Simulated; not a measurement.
# SBr2, Hartree-Fock: a self-consistent calculation at fixed positions

Program: an electronic-structure code (development build), plane waves with its own PAW datasets. The cell is a known structure type with other elements put in, at an estimated volume. It was generated, and needn't be a real material.

## Input

Lengths are in Å, energies in eV and positions fractional. Keys for the starting density, mixing and convergence are left out.

```yaml
crystal:
  lattice:
    - [1.941202, 3.362259, 0.0]
    - [-1.941202, 3.362259, 0.0]
    - [0.0, -2.241503, 6.386912]
  atoms:
    - { symbol: S, position: [0.0, 0.0, 0.0] }
    - { symbol: Br, position: [0.255, 0.255, 0.765] }
    - { symbol: Br, position: [0.745, 0.745, 0.235] }
kpoints:
  mp_grid: { grid: [3, 3, 2], shift: [0, 0, 0] }
magnetization:
  spin_polarized: false
scf:
  occupations: { method: fermi_dirac }
hamiltonian:
  pseudopotentials: { kind: paw }
  xc: hf
basis:
  ecutwfc: 420
```

## Result

The hybrid ran on the mesh above. Its free energy and density were then corrected to a 5×5×3 mesh, by adding the change that a PBE run showed between the two meshes.

- Free energy: -6369.1424 eV per cell, -2123.0475 eV per atom (its zero depends on the PAW datasets)
- Valence electrons: 20
- k-points at the start of the run: 8
- Spin: not polarised

Electrons near each atom are the smooth valence density's integral over a sphere (radii in Å: S 1.32, Br 1.40). The spheres may overlap, only waves up to 11 Å⁻¹ are summed, and the values aren't ionic charges.

| Atom | Electrons |
|---|---|
| S 1 | 4.75 |
| Br 2 | 6.00 |
| Br 3 | 6.00 |

Long-wave Fourier components of the smooth valence density, as its integral over the cell times exp(-iG·r), in electrons:

| h k l | d, Å | Re | Im |
|---|---|---|---|
| 0 0 1 | 6.387 | 5.84 | 0.00 |
| 0 1 0 | 3.312 | 2.59 | 0.00 |
| 1 0 0 | 3.312 | 2.59 | 0.00 |
| 1 1 -1 | 3.312 | 2.59 | 0.00 |
| 0 0 2 | 3.193 | -3.66 | 0.00 |
| 0 1 -1 | 3.173 | -3.52 | 0.00 |
| 1 1 0 | 3.173 | -3.52 | 0.00 |
| 1 0 -1 | 3.173 | -3.52 | 0.00 |
| 0 1 1 | 2.752 | 6.64 | 0.00 |
| 1 1 -2 | 2.752 | 6.66 | 0.00 |
| 1 0 1 | 2.752 | 6.64 | 0.00 |
| 0 1 -2 | 2.527 | 0.97 | 0.00 |
| 1 0 -2 | 2.527 | 0.97 | 0.00 |
| 1 1 1 | 2.527 | 0.97 | 0.00 |

A later search on this cell and these settings reached a state 27 meV per atom lower, so the state above isn't the ground state.
